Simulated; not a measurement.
# CoNa3F6, a composed functional: a self-consistent calculation at fixed positions

Program: an electronic-structure code (development build), plane waves with its own PAW datasets. The cell is a known structure type with other elements put in, at an estimated volume. It was generated, and needn't be a real material.

## Input

Lengths are in Å, energies in eV and positions fractional. Keys for the starting density, mixing and convergence are left out.

```yaml
crystal:
  lattice:
    - [0.0, 5.61040564, 0.0]
    - [2.8078456, -2.80520282, 3.96726626]
    - [2.8078456, 2.80520282, -3.96726626]
  atoms:
    - { symbol: Co, position: [0.0, 0.0, 0.0] }
    - { symbol: Na, position: [0.5, 0.5, 0.5] }
    - { symbol: Na, position: [0.7515, 0.2515, 0.7485] }
    - { symbol: Na, position: [0.2485, 0.7485, 0.2515] }
    - { symbol: F, position: [0.2192, 0.2192, 0.7808] }
    - { symbol: F, position: [0.7808, 0.7808, 0.2192] }
    - { symbol: F, position: [0.2166, 0.2335, 0.2335] }
    - { symbol: F, position: [0.7834, 0.7665, 0.7665] }
    - { symbol: F, position: [0.7834, 0.2335, 0.2335] }
    - { symbol: F, position: [0.2166, 0.7665, 0.7665] }
kpoints:
  mp_grid: { grid: [4, 4, 4], shift: [0.0, 0.0, 0.0] }
magnetization:
  spin_polarized: false
scf:
  occupations: { method: fermi_dirac }
  lower_state_search: "off"
hamiltonian:
  pseudopotentials: { kind: paw }
  xc:
    exchange: { pbe: { weight: 1.0, kappa: 1.059, mu: 0.1735 } }
    correlation: pbesol
basis:
  ecutwfc: 420
```

## Result

- Free energy: -14408.6778 eV per cell, -1440.8678 eV per atom (its zero depends on the PAW datasets)
- Energy extrapolated to zero smearing: -14408.6776 eV per cell
- Valence electrons: 86
- k-points at the start of the run: 18
- Spin: not polarised

Electrons near each atom are the smooth valence density's integral over a sphere (radii in Å: Co 1.39, Na 1.40, F 0.96). The spheres may overlap, only waves up to 11 Å⁻¹ are summed, and the values aren't ionic charges.

| Atom | Electrons |
|---|---|
| Co 1 | 19.37 |
| Na 2 | 8.61 |
| Na 3 | 8.10 |
| Na 4 | 8.10 |
| F 5 | 6.78 |
| F 6 | 6.78 |
| F 7 | 6.75 |
| F 8 | 6.75 |
| F 9 | 6.75 |
| F 10 | 6.75 |

Long-wave Fourier components of the smooth valence density, as its integral over the cell times exp(-iG·r), in electrons:

| h k l | d, Å | Re | Im |
|---|---|---|---|
| 0 0 1 | 4.584 | 11.8 | 0.00 |
| 0 1 0 | 4.584 | 11.8 | 0.00 |
| 1 0 0 | 4.581 | 14.8 | 0.00 |
| 1 -1 1 | 4.581 | 14.8 | 0.00 |
| 1 0 1 | 3.969 | 19.5 | 0.00 |
| 1 -1 0 | 3.969 | 19.5 | 0.00 |
| 0 1 -1 | 3.967 | 19.9 | 0.00 |
| 0 1 1 | 2.808 | 21.2 | 0.00 |
| 1 0 -1 | 2.806 | 22.0 | 0.00 |
| 1 1 0 | 2.806 | 22.0 | 0.00 |
| 1 -2 1 | 2.806 | 22.0 | 0.00 |
| 1 -1 2 | 2.806 | 22.0 | 0.00 |
| 2 -1 1 | 2.805 | 22.6 | 0.00 |
| 1 0 2 | 2.394 | 3.02 | 0.00 |

This state isn't known to be the ground state.
